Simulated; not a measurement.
# NaBiCsBr6, a composed functional: a self-consistent calculation at fixed positions

Program: an electronic-structure code (development build), plane waves with its own PAW datasets. The cell is a crystal's, with a point defect. It was generated, and needn't be a real material.

## Input

Lengths are in Å, energies in eV and positions fractional. Keys for the starting density, mixing and convergence are left out.

```yaml
crystal:
  lattice:
    - [0.042292, 5.475746, 5.429737]
    - [5.646798, -0.07215, 5.544179]
    - [5.563859, 5.507249, 0.010789]
  atoms:
    - { symbol: Na, position: [0.001646, 0.989574, 0.019622] }
    - { symbol: Bi, position: [0.520697, 0.466382, 0.506961] }
    - { symbol: Cs, position: [0.303659, 0.233805, 0.23197] }
    - { symbol: Br, position: [0.76863, 0.241496, 0.236585] }
    - { symbol: Br, position: [0.256192, 0.747783, 0.212565] }
    - { symbol: Br, position: [0.227896, 0.753654, 0.750993] }
    - { symbol: Br, position: [0.746592, 0.2535, 0.738675] }
    - { symbol: Br, position: [0.248275, 0.268472, 0.740678] }
    - { symbol: Br, position: [0.726597, 0.737738, 0.268713] }
kpoints:
  mp_grid: { grid: [3, 3, 3], shift: [0.5, 0.5, 0.0] }
magnetization:
  spin_polarized: false
scf:
  occupations: { method: methfessel_paxton, width: 0.0337 }
  lower_state_search: "off"
hamiltonian:
  pseudopotentials: { kind: paw }
  xc: { exchange: { pbe: 0.46, b88: 0.54 }, correlation: lda }
basis:
  ecutwfc: 420
```

## Result

- Free energy: -36748.5116 eV per cell, -4083.1680 eV per atom (its zero depends on the PAW datasets)
- Energy extrapolated to zero smearing: -36748.5113 eV per cell
- Valence electrons: 75
- k-points at the start of the run: 14
- Spin: not polarised

Electrons near each atom are the smooth valence density's integral over a sphere (radii in Å: Na 1.40, Bi 1.40, Cs 1.40, Br 1.40). The spheres may overlap, only waves up to 11 Å⁻¹ are summed, and the values aren't ionic charges.

| Atom | Electrons |
|---|---|
| Na 1 | 8.41 |
| Bi 2 | 12.73 |
| Cs 3 | 6.70 |
| Br 4 | 6.12 |
| Br 5 | 6.08 |
| Br 6 | 6.05 |
| Br 7 | 6.17 |
| Br 8 | 6.14 |
| Br 9 | 6.13 |

Long-wave Fourier components of the smooth valence density, as its integral over the cell times exp(-iG·r), in electrons:

| h k l | d, Å | Re | Im |
|---|---|---|---|
| 0 1 0 | 6.490 | -4.35 | -8.55 |
| 1 1 1 | 6.378 | -4.14 | 5.58 |
| 0 0 1 | 6.362 | -3.18 | -6.92 |
| 1 0 0 | 6.313 | -6.09 | -4.87 |
| 0 1 1 | 5.583 | 24.1 | 0.68 |
| 1 0 1 | 5.527 | 24.3 | -2.25 |
| 1 1 0 | 5.480 | 24.5 | 2.34 |
| 1 2 1 | 3.956 | 12.9 | 2.69 |
| 1 -1 0 | 3.942 | 12.1 | -4.97 |
| 0 1 -1 | 3.928 | 12.9 | 4.87 |
| 1 1 2 | 3.914 | 13.4 | -4.84 |
| 1 0 -1 | 3.868 | 12.6 | -3.95 |
| 2 1 1 | 3.855 | 12.6 | -4.87 |
| 0 2 1 | 3.392 | -4.85 | 0.30 |

This state isn't known to be the ground state.
